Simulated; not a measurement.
# SiBaF6, PBEsol with spin-orbit coupling: a self-consistent calculation at fixed positions

Program: an electronic-structure code (development build), plane waves with its own PAW datasets. The cell is strained, with displaced atoms. It was generated, and needn't be a real material.

## Input

Lengths are in Å, energies in eV and positions fractional. Keys for the starting density, mixing and convergence are left out.

```yaml
crystal:
  lattice:
    - [4.610964, 0.03148, 0.078674]
    - [-0.608156, 4.686618, 0.050859]
    - [-0.567453, -0.698528, 4.715107]
  atoms:
    - { symbol: Si, position: [0.023265, 0.987731, 0.991635] }
    - { symbol: Ba, position: [0.499443, 0.537683, 0.533384] }
    - { symbol: F, position: [0.722101, 0.75111, 0.089895] }
    - { symbol: F, position: [0.07696, 0.71338, 0.702141] }
    - { symbol: F, position: [0.759202, 0.083194, 0.764224] }
    - { symbol: F, position: [0.280548, 0.233772, 0.927332] }
    - { symbol: F, position: [0.290624, 0.922312, 0.255207] }
    - { symbol: F, position: [0.907282, 0.250083, 0.298405] }
kpoints:
  mp_grid: { grid: [4, 4, 4], shift: [0.5, 0.5, 0.0] }
magnetization:
  noncollinear: true
  spin_orbit: true
scf:
  occupations: { method: fermi_dirac }
hamiltonian:
  pseudopotentials: { kind: paw_fr }
  xc: pbesol
basis:
  ecutwfc: 420
```

## Result

- Free energy: -11301.8962 eV per cell, -1412.7370 eV per atom (its zero depends on the PAW datasets)
- Energy extrapolated to zero smearing: -11301.8962 eV per cell
- Valence electrons: 56
- k-points at the start of the run: 32
- Spin: spinor wavefunctions, with every site's spin moment under 0.01 μB

Electrons near each atom are the smooth valence density's integral over a sphere (radii in Å: Si 1.40, Ba 1.40, F 0.96). The spheres may overlap, only waves up to 11 Å⁻¹ are summed, and the values aren't ionic charges.

| Atom | Electrons |
|---|---|
| Si 1 | 6.38 |
| Ba 2 | 7.37 |
| F 3 | 6.74 |
| F 4 | 6.75 |
| F 5 | 6.79 |
| F 6 | 6.81 |
| F 7 | 6.76 |
| F 8 | 6.69 |

Long-wave Fourier components of the smooth valence density, as the integral over the cell of the density times exp(-iG·r), in electrons:

| h k l | d, Å | Re | Im |
|---|---|---|---|
| 0 0 1 | 4.733 | 3.69 | 0.68 |
| 0 1 0 | 4.650 | 6.49 | 1.17 |
| 1 0 0 | 4.545 | 3.40 | 0.56 |
| 0 1 -1 | 3.561 | 6.76 | 0.50 |
| 1 -1 0 | 3.496 | 3.16 | 1.60 |
| 1 0 -1 | 3.492 | 0.83 | -1.14 |
| 0 1 1 | 3.116 | 5.72 | -3.12 |
| 1 0 1 | 3.100 | -0.27 | 1.46 |
| 1 1 0 | 3.050 | 2.10 | -1.40 |
| 1 -1 1 | 2.823 | 8.86 | -0.18 |
| 1 -1 -1 | 2.800 | 7.97 | -1.85 |
| 1 1 -1 | 2.784 | 6.66 | -0.60 |
| 1 1 1 | 2.389 | -27.9 | 1.45 |
| 0 0 2 | 2.366 | -10.0 | -0.10 |

This state isn't known to be the ground state.
